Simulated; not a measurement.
# La2Os2Mg4, a composed functional: a self-consistent calculation at fixed positions

Program: an electronic-structure code (development build), plane waves with its own PAW datasets. The cell is a known structure type with other elements put in, then strained and with its atoms displaced. It was generated, and needn't be a real material.

## Input

Lengths are in Å, energies in eV and positions fractional. Keys for the starting density, mixing and convergence are left out.

```yaml
crystal:
  lattice:
    - [4.042651, -0.038454, 0.035686]
    - [2.068195, -5.165835, 0.034695]
    - [-0.070584, 0.027349, -8.404902]
  atoms:
    - { symbol: La, position: [0.437317, 0.104752, 0.737204] }
    - { symbol: La, position: [0.510398, 0.899662, 0.253318] }
    - { symbol: Os, position: [0.729444, 0.537044, 0.756111] }
    - { symbol: Os, position: [0.260498, 0.46059, 0.248369] }
    - { symbol: Mg, position: [0.144451, 0.724619, 0.9605] }
    - { symbol: Mg, position: [0.870815, 0.278947, 0.434815] }
    - { symbol: Mg, position: [0.852613, 0.319055, 0.04494] }
    - { symbol: Mg, position: [0.161532, 0.708884, 0.55987] }
kpoints:
  mp_grid: { grid: [3, 2, 1], shift: [0, 0, 0] }
magnetization:
  spin_polarized: false
scf:
  occupations: { method: fermi_dirac }
hamiltonian:
  pseudopotentials: { kind: paw }
  xc: { exchange: pbe, correlation: pbe, exx: { coeff: 0.128 } }
basis:
  ecutwfc: 420
```

## Result

The hybrid ran on the mesh above. Its free energy and density were then corrected to a 5×4×2 mesh, by adding the change that a PBE run showed between the two meshes.

- Free energy: -42966.7693 eV per cell, -5370.8462 eV per atom (its zero depends on the PAW datasets)
- Valence electrons: 94
- k-points at the start of the run: 4
- Spin: not polarised

Electrons near each atom are the smooth valence density's integral over a sphere (radii in Å: La 1.40, Os 1.40, Mg 1.40). The spheres may overlap, only waves up to 11 Å⁻¹ are summed, and the values aren't ionic charges.

| Atom | Electrons |
|---|---|
| La 1 | 8.31 |
| La 2 | 8.33 |
| Os 3 | 14.86 |
| Os 4 | 14.89 |
| Mg 5 | 9.10 |
| Mg 6 | 9.13 |
| Mg 7 | 9.17 |
| Mg 8 | 9.12 |

Long-wave Fourier components of the smooth valence density, as its integral over the cell times exp(-iG·r), in electrons:

| h k l | d, Å | Re | Im |
|---|---|---|---|
| 0 0 1 | 8.404 | 0.54 | -0.64 |
| 0 1 0 | 5.146 | -22.6 | 0.18 |
| 0 1 -1 | 4.401 | 5.82 | 0.75 |
| 0 1 1 | 4.376 | -10.6 | 1.35 |
| 0 0 2 | 4.202 | -11.0 | -0.18 |
| 1 1 0 | 3.786 | 5.72 | -3.48 |
| 1 0 0 | 3.739 | 6.24 | -2.73 |
| 1 1 -1 | 3.476 | -9.16 | -1.53 |
| 1 0 -1 | 3.433 | 11.5 | 2.44 |
| 1 1 1 | 3.428 | 8.86 | -0.24 |
| 1 0 1 | 3.399 | -9.88 | 0.40 |
| 0 1 -2 | 3.265 | 3.73 | 0.77 |
| 0 1 2 | 3.245 | 8.39 | 1.67 |
| 1 1 -2 | 2.839 | 19.2 | -0.39 |

This state isn't known to be the ground state.
